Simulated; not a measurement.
# O4BrNaBi2, a composed functional: a self-consistent calculation at fixed positions

Program: an electronic-structure code (development build), plane waves with its own PAW datasets. The cell is a known structure type with other elements put in, at an estimated volume. It was generated, and needn't be a real material.

## Input

Lengths are in Å, energies in eV and positions fractional. Keys for the starting density, mixing and convergence are left out.

```yaml
crystal:
  lattice:
    - [3.786713, 0.0, 0.0]
    - [0.0, 3.786713, 0.0]
    - [0.0, 0.0, 8.915174]
  atoms:
    - { symbol: O, position: [0.5, 0.0, 0.847] }
    - { symbol: O, position: [0.0, 0.5, 0.847] }
    - { symbol: O, position: [0.5, 0.0, 0.153] }
    - { symbol: O, position: [0.0, 0.5, 0.153] }
    - { symbol: Br, position: [0.0, 0.0, 0.5] }
    - { symbol: Na, position: [0.0, 0.0, 0.0] }
    - { symbol: Bi, position: [0.5, 0.5, 0.7265] }
    - { symbol: Bi, position: [0.5, 0.5, 0.2735] }
kpoints:
  mp_grid: { grid: [3, 3, 1], shift: [0, 0, 0] }
magnetization:
  spin_polarized: false
scf:
  occupations: { method: gaussian, width: 0.0661 }
hamiltonian:
  pseudopotentials: { kind: paw }
  xc:
    exchange: pbe
    correlation: pbe
    exx: { coeff: 0.328, omega: 0.223 }
basis:
  ecutwfc: 420
```

## Result

The hybrid ran on the mesh above. Its free energy and density were then corrected to a 5×5×2 mesh, by adding the change that a PBE run showed between the two meshes.

- Free energy: -31338.4245 eV per cell, -3917.3031 eV per atom (its zero depends on the PAW datasets)
- Valence electrons: 70
- k-points at the start of the run: 3
- Spin: not polarised

Electrons near each atom are the smooth valence density's integral over a sphere (radii in Å: O 0.95, Br 1.40, Na 1.40, Bi 1.40). The spheres may overlap, only waves up to 11 Å⁻¹ are summed, and the values aren't ionic charges.

| Atom | Electrons |
|---|---|
| O 1 | 5.62 |
| O 2 | 5.62 |
| O 3 | 5.62 |
| O 4 | 5.62 |
| Br 5 | 6.06 |
| Na 6 | 8.62 |
| Bi 7 | 12.75 |
| Bi 8 | 12.75 |

Long-wave Fourier components of the smooth valence density, as its integral over the cell times exp(-iG·r), in electrons:

| h k l | d, Å | Re | Im |
|---|---|---|---|
| 0 0 1 | 8.915 | 11.8 | 0.00 |
| 0 0 2 | 4.458 | -15.5 | 0.00 |
| 0 1 0 | 3.787 | -7.60 | 0.00 |
| 1 0 0 | 3.787 | -7.60 | 0.00 |
| 0 1 1 | 3.485 | 6.32 | 0.00 |
| 0 1 -1 | 3.485 | 6.32 | 0.00 |
| 1 0 1 | 3.485 | 6.32 | 0.00 |
| 1 0 -1 | 3.485 | 6.32 | 0.00 |
| 0 0 3 | 2.972 | -6.74 | 0.00 |
| 0 1 2 | 2.886 | 23.5 | 0.00 |
| 0 1 -2 | 2.886 | 23.5 | 0.00 |
| 1 0 2 | 2.886 | 23.5 | 0.00 |
| 1 0 -2 | 2.886 | 23.5 | 0.00 |
| 1 1 0 | 2.678 | 5.86 | 0.00 |

This state isn't known to be the ground state.
